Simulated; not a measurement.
# PtEr2, PBE: a self-consistent calculation at fixed positions

Program: an electronic-structure code (development build), plane waves with its own PAW datasets. The cell is a known structure type with other elements put in, at an estimated volume. It was generated, and needn't be a real material.

## Input

Lengths are in Å, energies in eV and positions fractional. Keys for the starting density, mixing and convergence are left out.

```yaml
crystal:
  lattice:
    - [0.0, 2.9330303, 2.9330303]
    - [2.9330303, 0.0, 2.9330303]
    - [2.9330303, 2.9330303, 0.0]
  atoms:
    - { symbol: Pt, position: [0.0, 0.0, 0.0] }
    - { symbol: Er, position: [0.25, 0.25, 0.25] }
    - { symbol: Er, position: [0.75, 0.75, 0.75] }
kpoints:
  mp_grid: { grid: [5, 5, 5], shift: [0.0, 0.0, 0.0] }
magnetization:
  spin_polarized: true
scf:
  occupations: { method: gaussian, width: 0.0336 }
hamiltonian:
  pseudopotentials: { kind: paw }
  xc: pbe
basis:
  ecutwfc: 420
```

## Result

- Free energy: -36694.8459 eV per cell, -12231.6153 eV per atom (its zero depends on the PAW datasets)
- Energy extrapolated to zero smearing: -36694.8444 eV per cell
- Valence electrons: 62
- k-points at the start of the run: 63 (the crystal's symmetry wasn't imposed)
- Spin: collinear
- Total spin moment of the cell: about 4.7 μB

Electrons near each atom are the smooth valence density's integral over a sphere (radii in Å: Pt 1.40, Er 1.40). The spheres may overlap, only waves up to 11 Å⁻¹ are summed, and the values aren't ionic charges. The spin moments are the program's own, from other spheres that don't overlap.

| Atom | Electrons | Spin moment, μB |
|---|---|---|
| Pt 1 | 17.93 | 0.01 |
| Er 2 | 20.83 | 2.42 |
| Er 3 | 20.83 | 2.42 |

Long-wave Fourier components of the smooth valence density, as its integral over the cell times exp(-iG·r), in electrons:

| h k l | d, Å | Re | Im |
|---|---|---|---|
| 1 1 1 | 3.387 | 12.0 | 0.00 |
| 0 0 1 | 3.387 | 12.0 | 0.00 |
| 0 1 0 | 3.387 | 12.0 | 0.00 |
| 1 0 0 | 3.387 | 12.0 | 0.00 |
| 0 1 1 | 2.933 | -18.0 | 0.00 |
| 1 0 1 | 2.933 | -18.0 | 0.00 |
| 1 1 0 | 2.933 | -18.0 | 0.00 |
| 1 1 2 | 2.074 | 27.9 | 0.00 |
| 1 2 1 | 2.074 | 27.9 | 0.00 |
| 1 -1 0 | 2.074 | 27.9 | 0.00 |
| 2 1 1 | 2.074 | 27.9 | 0.00 |
| 0 1 -1 | 2.074 | 27.9 | 0.00 |
| 1 0 -1 | 2.074 | 27.9 | 0.00 |
| 1 2 2 | 1.769 | 4.92 | 0.00 |

This state isn't known to be the ground state. An open f shell has many self-consistent states, and a run often ends in a higher one.
